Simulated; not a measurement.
# Zr2Br2, PBE: a self-consistent calculation at fixed positions

Program: an electronic-structure code (development build), plane waves with its own PAW datasets. The cell is a known structure type with other elements put in, at an estimated volume, with no exact symmetry. It was generated, and needn't be a real material.

## Input

Lengths are in Å, energies in eV and positions fractional. Keys for the starting density, mixing and convergence are left out.

```yaml
crystal:
  lattice:
    - [3.62333401, 0.10844597, 0.11823178]
    - [-1.71774971, 2.92843041, -0.11090459]
    - [-1.46455536, 0.78026388, 10.01725193]
  atoms:
    - { symbol: Zr, position: [0.103338, 0.721244, 0.618963] }
    - { symbol: Zr, position: [0.766991, 0.189192, 0.347986] }
    - { symbol: Br, position: [0.44405, 0.741597, 0.166711] }
    - { symbol: Br, position: [0.692586, 0.423289, 0.84557] }
kpoints:
  mp_grid: { grid: [6, 6, 2], shift: [0.5, 0.0, 0.0] }
magnetization:
  spin_polarized: false
scf:
  occupations: { method: gaussian, width: 0.2295 }
  lower_state_search: "off"
hamiltonian:
  pseudopotentials: { kind: paw }
  xc: pbe
basis:
  ecutwfc: 420
```

## Result

- Free energy: -13936.1893 eV per cell, -3484.0473 eV per atom (its zero depends on the PAW datasets)
- Energy extrapolated to zero smearing: -13936.1626 eV per cell
- Valence electrons: 38
- k-points at the start of the run: 36
- Spin: not polarised

Electrons near each atom are the smooth valence density's integral over a sphere (radii in Å: Zr 1.40, Br 1.40). The spheres may overlap, only waves up to 11 Å⁻¹ are summed, and the values aren't ionic charges.

| Atom | Electrons |
|---|---|
| Zr 1 | 9.77 |
| Zr 2 | 10.01 |
| Br 3 | 6.27 |
| Br 4 | 6.07 |

Long-wave Fourier components of the smooth valence density, as its integral over the cell times exp(-iG·r), in electrons:

| h k l | d, Å | Re | Im |
|---|---|---|---|
| 0 0 1 | 10.073 | -7.72 | -1.76 |
| 0 0 2 | 5.037 | -6.48 | 0.05 |
| 0 0 3 | 3.358 | 3.54 | 4.19 |
| 1 0 0 | 3.174 | 1.60 | 4.40 |
| 1 0 -1 | 3.087 | -10.0 | -4.09 |
| 1 -1 0 | 2.990 | -10.6 | -1.27 |
| 0 1 0 | 2.973 | -1.39 | 1.85 |
| 1 0 1 | 2.971 | -1.61 | 4.31 |
| 1 -1 -1 | 2.970 | -3.98 | -0.67 |
| 0 1 1 | 2.901 | -6.50 | -4.69 |
| 0 1 -1 | 2.805 | 2.68 | 3.67 |
| 1 -1 1 | 2.773 | 13.5 | 2.56 |
| 1 0 -2 | 2.770 | 12.5 | 0.01 |
| 1 -1 -2 | 2.725 | 3.40 | -1.17 |

This state isn't known to be the ground state.
